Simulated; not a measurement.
# Cu2S2Co2O2, PBE +U: a self-consistent calculation at fixed positions

Program: an electronic-structure code (development build), plane waves with its own PAW datasets. The cell is a known structure type with other elements put in, then strained and with its atoms displaced. It was generated, and needn't be a real material.

## Input

Lengths are in Å, energies in eV and positions fractional. Keys for the starting density, mixing and convergence are left out.

```yaml
crystal:
  lattice:
    - [3.842812, 0.027739, -0.022092]
    - [0.027739, 3.763284, -0.001515]
    - [-0.049971, -0.003427, 8.722807]
  atoms:
    - { symbol: Cu, position: [0.763317, 0.230165, 0.527136] }
    - { symbol: Cu, position: [0.184674, 0.782386, 0.491481] }
    - { symbol: S, position: [0.256671, 0.251388, 0.350549] }
    - { symbol: S, position: [0.62988, 0.805764, 0.664319] }
    - { symbol: Co, position: [0.169811, 0.770041, 0.021222] }
    - { symbol: Co, position: [0.720972, 0.251435, 0.014506] }
    - { symbol: O, position: [0.237272, 0.232614, 0.936926] }
    - { symbol: O, position: [0.776275, 0.756708, 0.068705] }
kpoints:
  mp_grid: { grid: [5, 5, 2], shift: [0.5, 0.5, 0.0] }
magnetization:
  spin_polarized: true
scf:
  occupations: { method: fermi_dirac }
hamiltonian:
  pseudopotentials: { kind: paw }
  xc: pbe
  hubbard:
    projectors: all-electron-ortho-atomic
    sites:
      - { species: Co, l: d, u_eff: 5.8 }
      - { species: Cu, l: d, u_eff: 4.9 }
basis:
  ecutwfc: 420
```

## Result

- Free energy: -26431.8721 eV per cell, -3303.9840 eV per atom (its zero depends on the PAW datasets)
- Energy extrapolated to zero smearing: -26431.7879 eV per cell
- Valence electrons: 96
- k-points at the start of the run: 26
- Spin: collinear
- Total spin moment of the cell: about 0.2 μB

Electrons near each atom are the smooth valence density's integral over a sphere (radii in Å: Cu 1.40, S 1.32, Co 1.39, O 0.95). The spheres may overlap, only waves up to 11 Å⁻¹ are summed, and the values aren't ionic charges. The spin moments are the program's own, from other spheres that don't overlap.

| Atom | Electrons | Spin moment, μB |
|---|---|---|
| Cu 1 | 18.88 | 0.01 |
| Cu 2 | 18.89 | 0.01 |
| S 3 | 5.32 | 0.01 |
| S 4 | 5.37 | 0.02 |
| Co 5 | 17.68 | -2.04 |
| Co 6 | 16.69 | 2.47 |
| O 7 | 5.67 | 0.02 |
| O 8 | 5.95 | 0.00 |

Long-wave Fourier components of the smooth valence density, as its integral over the cell times exp(-iG·r), in electrons:

| h k l | d, Å | Re | Im |
|---|---|---|---|
| 0 0 1 | 8.722 | 0.54 | -1.39 |
| 0 0 2 | 4.361 | 63.8 | -10.0 |
| 1 0 0 | 3.842 | 10.5 | 1.65 |
| 0 1 0 | 3.763 | 8.75 | -0.49 |
| 1 0 -1 | 3.531 | 3.31 | 3.72 |
| 1 0 1 | 3.502 | -5.54 | -1.70 |
| 0 1 -1 | 3.456 | -6.13 | -0.89 |
| 0 1 1 | 3.454 | -0.61 | 1.16 |
| 0 0 3 | 2.908 | 3.95 | -4.18 |
| 1 0 -2 | 2.900 | -3.95 | 1.37 |
| 1 0 2 | 2.867 | 27.5 | 1.64 |
| 0 1 -2 | 2.850 | 0.69 | 0.90 |
| 0 1 2 | 2.848 | 11.3 | -1.52 |
| 1 1 0 | 2.708 | 37.7 | 9.20 |

This state isn't known to be the ground state.
